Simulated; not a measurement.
# Sn2Cd2S8Li4, PBE: a self-consistent calculation at fixed positions

Program: an electronic-structure code (development build), plane waves with its own PAW datasets. The cell is strained, with displaced atoms. It was generated, and needn't be a real material. It carries a charge of +2 e.

## Input

Lengths are in Å, energies in eV and positions fractional. Keys for the starting density, mixing and convergence are left out.

```yaml
crystal:
  lattice:
    - [8.040273, -0.106902, -0.11838]
    - [-0.093638, 7.38735, 0.113489]
    - [-0.096552, 0.105675, 6.59843]
  atoms:
    - { symbol: Sn, position: [0.510473, 0.138445, 0.80004] }
    - { symbol: Sn, position: [0.974599, 0.880702, 0.307244] }
    - { symbol: Cd, position: [0.52388, 0.860378, 0.300828] }
    - { symbol: Cd, position: [0.018253, 0.139007, 0.816596] }
    - { symbol: S, position: [0.515706, 0.194845, 0.189171] }
    - { symbol: S, position: [0.002818, 0.805426, 0.645494] }
    - { symbol: S, position: [0.505037, 0.845757, 0.683783] }
    - { symbol: S, position: [0.011542, 0.174638, 0.167263] }
    - { symbol: S, position: [0.268208, 0.345662, 0.685652] }
    - { symbol: S, position: [0.25658, 0.643237, 0.140739] }
    - { symbol: S, position: [0.748448, 0.350737, 0.674685] }
    - { symbol: S, position: [0.78344, 0.644973, 0.179463] }
    - { symbol: Li, position: [0.252943, 0.375346, 0.274784] }
    - { symbol: Li, position: [0.262442, 0.685713, 0.787447] }
    - { symbol: Li, position: [0.720664, 0.349711, 0.297756] }
    - { symbol: Li, position: [0.762715, 0.666896, 0.827134] }
kpoints:
  mp_grid: { grid: [3, 3, 3], shift: [0.5, 0.5, 0.5] }
magnetization:
  spin_polarized: false
scf:
  occupations: { method: fermi_dirac, width: 0.1051 }
  lower_state_search: "off"
hamiltonian:
  pseudopotentials: { kind: paw }
  xc: pbe
total_charge: 2
basis:
  ecutwfc: 420
```

## Result

- Free energy: -36610.6339 eV per cell, -2288.1646 eV per atom (its zero depends on the PAW datasets)
- Energy extrapolated to zero smearing: -36610.4348 eV per cell
- Valence electrons: 126
- k-points at the start of the run: 14
- Spin: not polarised

Electrons near each atom are the smooth valence density's integral over a sphere (radii in Å: Sn 1.40, Cd 1.40, S 1.32, Li 1.40). The spheres may overlap, only waves up to 11 Å⁻¹ are summed, and the values aren't ionic charges.

| Atom | Electrons |
|---|---|
| Sn 1 | 12.14 |
| Sn 2 | 12.25 |
| Cd 3 | 18.56 |
| Cd 4 | 18.65 |
| S 5 | 5.21 |
| S 6 | 5.30 |
| S 7 | 5.32 |
| S 8 | 5.32 |
| S 9 | 5.08 |
| S 10 | 5.06 |
| S 11 | 5.10 |
| S 12 | 5.20 |
| Li 13 | 2.85 |
| Li 14 | 2.82 |
| Li 15 | 3.01 |
| Li 16 | 2.71 |

Long-wave Fourier components of the smooth valence density, as the integral over the cell of the density times exp(-iG·r), in electrons:

| h k l | d, Å | Re | Im |
|---|---|---|---|
| 1 0 0 | 8.036 | -0.37 | 3.56 |
| 0 1 0 | 7.383 | 31.2 | -0.93 |
| 0 0 1 | 6.594 | 2.14 | -0.45 |
| 1 -1 0 | 5.506 | 4.30 | 10.1 |
| 1 1 0 | 5.369 | -3.09 | -5.58 |
| 1 0 -1 | 5.171 | -0.72 | -12.8 |
| 1 0 1 | 5.027 | 11.0 | 6.64 |
| 0 1 1 | 4.995 | 29.4 | -12.9 |
| 0 1 -1 | 4.844 | -30.8 | -13.2 |
| 1 -1 -1 | 4.318 | -1.41 | -0.87 |
| 1 1 1 | 4.170 | 6.20 | 3.99 |
| 1 1 -1 | 4.157 | 0.24 | -10.3 |
| 1 -1 1 | 4.141 | 6.37 | 4.63 |
| 2 0 0 | 4.018 | 41.2 | -5.40 |

This state isn't known to be the ground state.
